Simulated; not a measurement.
# FeSc3C3Cl, PBE: a self-consistent calculation at fixed positions

Program: an electronic-structure code (development build), plane waves with its own PAW datasets. The cell is a crystal's, with a point defect. It was generated, and needn't be a real material.

## Input

Lengths are in Å, energies in eV and positions fractional. Keys for the starting density, mixing and convergence are left out.

```yaml
crystal:
  lattice:
    - [-0.009841, 4.665754, -0.056911]
    - [3.533544, -0.007566, 0.000638]
    - [1.760707, 2.407645, -6.484555]
  atoms:
    - { symbol: Fe, position: [0.993813, 0.497782, 0.995631] }
    - { symbol: Sc, position: [0.503209, 0.006065, 0.003976] }
    - { symbol: Sc, position: [0.821074, 0.810886, 0.370547] }
    - { symbol: Sc, position: [0.190663, 0.197945, 0.620754] }
    - { symbol: C, position: [0.457898, 0.61627, 0.745165] }
    - { symbol: C, position: [0.79478, 0.63336, 0.751532] }
    - { symbol: Cl, position: [0.537537, 0.367771, 0.251278] }
    - { symbol: C, position: [0.21571, 0.370208, 0.254351] }
kpoints:
  mp_grid: { grid: [4, 5, 3], shift: [0.5, 0.0, 0.0] }
magnetization:
  spin_polarized: false
scf:
  occupations: { method: fermi_dirac }
  lower_state_search: "off"
hamiltonian:
  pseudopotentials: { kind: paw }
  xc: pbe
basis:
  ecutwfc: 420
```

## Result

- Free energy: -12719.0192 eV per cell, -1589.8774 eV per atom (its zero depends on the PAW datasets)
- Energy extrapolated to zero smearing: -12718.9402 eV per cell
- Valence electrons: 68
- k-points at the start of the run: 30
- Spin: not polarised

Electrons near each atom are the smooth valence density's integral over a sphere (radii in Å: Fe 1.40, Sc 1.40, C 1.06, Cl 1.28). The spheres may overlap, only waves up to 11 Å⁻¹ are summed, and the values aren't ionic charges.

| Atom | Electrons |
|---|---|
| Fe 1 | 15.85 |
| Sc 2 | 9.75 |
| Sc 3 | 9.72 |
| Sc 4 | 9.63 |
| C 5 | 3.75 |
| C 6 | 3.77 |
| Cl 7 | 7.31 |
| C 8 | 4.35 |

Long-wave Fourier components of the smooth valence density, as its integral over the cell times exp(-iG·r), in electrons:

| h k l | d, Å | Re | Im |
|---|---|---|---|
| 0 0 1 | 6.455 | 10.6 | -2.49 |
| 1 0 1 | 4.422 | 7.40 | 3.25 |
| 1 0 0 | 4.353 | 5.82 | 0.66 |
| 0 1 0 | 3.408 | -8.51 | -1.62 |
| 0 1 1 | 3.408 | -7.76 | -0.27 |
| 0 0 2 | 3.228 | 7.28 | 0.44 |
| 1 0 2 | 3.202 | -2.34 | 1.46 |
| 1 0 -1 | 3.125 | -3.55 | -0.20 |
| 1 -1 0 | 2.822 | 0.05 | -1.37 |
| 1 1 1 | 2.811 | -0.28 | -1.48 |
| 0 1 -1 | 2.731 | -8.71 | 0.13 |
| 0 1 2 | 2.731 | -9.25 | -0.76 |
| 1 -1 1 | 2.600 | -25.0 | -1.18 |
| 1 1 2 | 2.591 | -24.1 | -1.56 |

This state isn't known to be the ground state.
